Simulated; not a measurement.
# S4Na6Au2, r2SCAN: a self-consistent calculation at fixed positions

Program: an electronic-structure code (development build), plane waves with its own PAW datasets. The cell is a slab in vacuum. It was generated, and needn't be a real material.

## Input

Lengths are in Å, energies in eV and positions fractional. Keys for the starting density, mixing and convergence are left out.

```yaml
crystal:
  lattice:
    - [10.00339, 0.0, 0.0]
    - [-0.685458, 6.782937, 0.0]
    - [0.0, 0.0, 11.706551]
  atoms:
    - { symbol: S, position: [0.564941, 0.688311, 0.269518] }
    - { symbol: S, position: [0.793788, 0.141473, 0.279097] }
    - { symbol: S, position: [0.298598, 0.132306, 0.271071] }
    - { symbol: S, position: [0.069059, 0.686402, 0.280639] }
    - { symbol: Na, position: [0.676606, 0.908758, 0.096809] }
    - { symbol: Na, position: [0.040507, 0.575268, 0.040167] }
    - { symbol: Na, position: [0.325615, 0.298337, 0.041864] }
    - { symbol: Na, position: [0.685608, 0.426935, 0.135091] }
    - { symbol: Na, position: [0.32539, 0.780989, 0.183825] }
    - { symbol: Na, position: [0.033425, 0.045469, 0.179453] }
    - { symbol: Au, position: [0.445735, 0.417604, 0.267065] }
    - { symbol: Au, position: [0.932227, 0.425405, 0.274158] }
kpoints:
  mp_grid: { grid: [2, 3, 1], shift: [0.5, 0.0, 0.0] }
magnetization:
  spin_polarized: false
scf:
  occupations: { method: cold, width: 0.0113 }
  lower_state_search: "off"
hamiltonian:
  pseudopotentials: { kind: paw }
  xc: r2scan
basis:
  ecutwfc: 500
```

## Result

- Free energy: -38884.8021 eV per cell, -3240.4002 eV per atom (its zero depends on the PAW datasets)
- Energy extrapolated to zero smearing: -38884.8015 eV per cell
- Valence electrons: 116
- k-points at the start of the run: 3
- Spin: not polarised

Electrons near each atom are the smooth valence density's integral over a sphere (radii in Å: S 1.32, Na 1.40, Au 1.40). The spheres may overlap, only waves up to 11 Å⁻¹ are summed, and the values aren't ionic charges.

| Atom | Electrons |
|---|---|
| S 1 | 5.55 |
| S 2 | 5.30 |
| S 3 | 5.28 |
| S 4 | 5.45 |
| Na 5 | 8.23 |
| Na 6 | 8.18 |
| Na 7 | 8.18 |
| Na 8 | 8.29 |
| Na 9 | 8.32 |
| Na 10 | 8.27 |
| Au 11 | 18.16 |
| Au 12 | 18.14 |

Long-wave Fourier components of the smooth valence density, as its integral over the cell times exp(-iG·r), in electrons:

| h k l | d, Å | Re | Im |
|---|---|---|---|
| 0 0 1 | 11.707 | 27.8 | -91.3 |
| 1 0 0 | 9.953 | 0.88 | -2.34 |
| 1 0 1 | 7.583 | 0.32 | -1.74 |
| 1 0 -1 | 7.583 | -0.56 | -3.00 |
| 0 1 0 | 6.783 | -27.9 | -12.0 |
| 1 -1 0 | 5.887 | 0.10 | -2.58 |
| 0 1 1 | 5.869 | -11.2 | 23.2 |
| 0 1 -1 | 5.869 | 8.91 | -20.5 |
| 0 0 2 | 5.853 | -46.3 | -21.3 |
| 1 1 0 | 5.360 | 1.53 | 0.40 |
| 1 -1 1 | 5.260 | 0.04 | -0.22 |
| 1 -1 -1 | 5.260 | 3.88 | -0.40 |
| 1 0 2 | 5.045 | 3.35 | 1.45 |
| 1 0 -2 | 5.045 | -0.28 | -4.46 |

This state isn't known to be the ground state.
